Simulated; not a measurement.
# Li2Pt2Ga3, PBE with spin-orbit coupling: a self-consistent calculation at fixed positions

Program: an electronic-structure code (development build), plane waves with its own PAW datasets. The cell is a crystal's, with a point defect. It was generated, and needn't be a real material.

## Input

Lengths are in Å, energies in eV and positions fractional. Keys for the starting density, mixing and convergence are left out.

```yaml
crystal:
  lattice:
    - [-3.146383, -0.056483, 2.935574]
    - [3.19787, 0.117802, 2.987061]
    - [0.174286, 6.066711, 0.061319]
  atoms:
    - { symbol: Li, position: [0.992067, 0.014191, 0.99949] }
    - { symbol: Li, position: [0.499094, 0.49843, 0.496873] }
    - { symbol: Pt, position: [0.007529, 0.998586, 0.498734] }
    - { symbol: Pt, position: [0.496695, 0.49264, 0.999717] }
    - { symbol: Ga, position: [0.503198, 0.003259, 0.737694] }
    - { symbol: Ga, position: [0.008915, 0.490187, 0.75396] }
    - { symbol: Ga, position: [0.504546, 0.009122, 0.24971] }
kpoints:
  mp_grid: { grid: [4, 4, 3], shift: [0.5, 0.0, 0.5] }
magnetization:
  noncollinear: true
  spin_orbit: true
scf:
  occupations: { method: fermi_dirac }
hamiltonian:
  pseudopotentials: { kind: paw_fr }
  xc: pbe
basis:
  ecutwfc: 420
```

## Result

- Free energy: -36877.5630 eV per cell, -5268.2233 eV per atom (its zero depends on the PAW datasets)
- Energy extrapolated to zero smearing: -36877.5247 eV per cell
- Valence electrons: 81
- k-points at the start of the run: 24
- Spin: spinor wavefunctions, with every site's spin moment under 0.01 μB

Electrons near each atom are the smooth valence density's integral over a sphere (radii in Å: Li 1.40, Pt 1.40, Ga 1.40). The spheres may overlap, only waves up to 11 Å⁻¹ are summed, and the values aren't ionic charges.

| Atom | Electrons |
|---|---|
| Li 1 | 2.92 |
| Li 2 | 2.92 |
| Pt 3 | 17.03 |
| Pt 4 | 16.99 |
| Ga 5 | 12.19 |
| Ga 6 | 12.13 |
| Ga 7 | 12.15 |

Long-wave Fourier components of the smooth valence density, as its integral over the cell times exp(-iG·r), in electrons:

| h k l | d, Å | Re | Im |
|---|---|---|---|
| 0 0 1 | 6.059 | -0.58 | 11.4 |
| 0 1 0 | 4.361 | 10.7 | -2.24 |
| 1 0 0 | 4.292 | -10.6 | -0.94 |
| 0 1 1 | 3.632 | -21.9 | -10.9 |
| 1 0 -1 | 3.542 | -20.4 | -9.31 |
| 1 0 1 | 3.464 | -18.8 | 10.0 |
| 0 1 -1 | 3.454 | -21.6 | 8.87 |
| 1 -1 0 | 3.168 | -1.37 | 0.15 |
| 0 0 2 | 3.029 | -1.67 | -0.68 |
| 1 1 0 | 2.961 | -1.96 | 1.38 |
| 1 -1 -1 | 2.874 | 1.74 | 9.39 |
| 1 -1 1 | 2.745 | -0.83 | -7.91 |
| 1 1 1 | 2.681 | 0.85 | -7.56 |
| 1 1 -1 | 2.639 | -0.03 | 9.28 |

This state isn't known to be the ground state.
